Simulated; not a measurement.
# N4Cl4Sr8, r2SCAN: a self-consistent calculation at fixed positions

Program: an electronic-structure code (development build), plane waves with its own PAW datasets. The cell is a slab in vacuum. It was generated, and needn't be a real material.

## Input

Lengths are in Å, energies in eV and positions fractional. Keys for the starting density, mixing and convergence are left out.

```yaml
crystal:
  lattice:
    - [4.047554, 0.0, 0.0]
    - [-2.167657, 7.528522, 0.0]
    - [0.0, 0.0, 29.30807906]
  atoms:
    - { symbol: "N", position: [0.748051, 0.437941, 0.34044248] }
    - { symbol: "N", position: [0.214179, 0.344746, 0.44920125] }
    - { symbol: "N", position: [0.591372, 0.237798, 0.56445578] }
    - { symbol: "N", position: [0.017789, 0.117286, 0.68250828] }
    - { symbol: Cl, position: [0.065641, 0.990953, 0.28613973] }
    - { symbol: Cl, position: [0.501977, 0.880013, 0.40442989] }
    - { symbol: Cl, position: [0.90527, 0.761506, 0.51156184] }
    - { symbol: Cl, position: [0.287679, 0.681328, 0.61725138] }
    - { symbol: Sr, position: [0.34559, 0.643761, 0.30768332] }
    - { symbol: Sr, position: [0.754136, 0.522899, 0.42404343] }
    - { symbol: Sr, position: [0.215009, 0.441274, 0.53615662] }
    - { symbol: Sr, position: [0.635169, 0.331657, 0.64313286] }
    - { symbol: Sr, position: [0.111869, 0.213844, 0.3759701] }
    - { symbol: Sr, position: [0.564672, 0.090641, 0.48826851] }
    - { symbol: Sr, position: [0.965966, 0.998332, 0.59411212] }
    - { symbol: Sr, position: [0.322055, 0.879199, 0.71386027] }
kpoints:
  mp_grid: { grid: [5, 3, 1], shift: [0.5, 0.0, 0.0] }
magnetization:
  spin_polarized: false
scf:
  occupations: { method: fermi_dirac }
hamiltonian:
  pseudopotentials: { kind: paw }
  xc: r2scan
basis:
  ecutwfc: 500
```

## Result

- Free energy: -34334.6753 eV per cell, -2145.9172 eV per atom (its zero depends on the PAW datasets)
- Energy extrapolated to zero smearing: -34334.5852 eV per cell
- Valence electrons: 128
- k-points at the start of the run: 8
- Spin: not polarised

Electrons near each atom are the smooth valence density's integral over a sphere (radii in Å: N 1.02, Cl 1.28, Sr 1.40). The spheres may overlap, only waves up to 11 Å⁻¹ are summed, and the values aren't ionic charges.

| Atom | Electrons |
|---|---|
| N 1 | 4.56 |
| N 2 | 4.71 |
| N 3 | 4.71 |
| N 4 | 4.50 |
| Cl 5 | 6.18 |
| Cl 6 | 6.23 |
| Cl 7 | 6.25 |
| Cl 8 | 6.24 |
| Sr 9 | 7.95 |
| Sr 10 | 8.16 |
| Sr 11 | 8.08 |
| Sr 12 | 8.08 |
| Sr 13 | 8.09 |
| Sr 14 | 8.06 |
| Sr 15 | 8.04 |
| Sr 16 | 7.96 |

Long-wave Fourier components of the smooth valence density, as the integral over the cell of the density times exp(-iG·r), in electrons:

| h k l | d, Å | Re | Im |
|---|---|---|---|
| 0 0 1 | 29.308 | -88.9 | -1.22 |
| 0 0 2 | 14.654 | 15.1 | 0.32 |
| 0 0 3 | 9.769 | 21.3 | 2.06 |
| 0 1 0 | 7.529 | 3.63 | -7.60 |
| 0 0 4 | 7.327 | -8.93 | -2.74 |
| 0 1 1 | 7.292 | 4.30 | 19.9 |
| 0 1 -1 | 7.292 | 0.20 | -0.02 |
| 0 1 2 | 6.697 | -10.7 | -19.8 |
| 0 1 -2 | 6.697 | -6.89 | -0.62 |
| 0 1 3 | 5.963 | 1.26 | 1.87 |
| 0 1 -3 | 5.963 | 3.69 | 0.38 |
| 0 0 5 | 5.862 | -7.88 | 0.45 |
| 0 1 4 | 5.251 | 11.9 | 13.9 |
| 0 1 -4 | 5.251 | 4.12 | 3.88 |

This state isn't known to be the ground state.
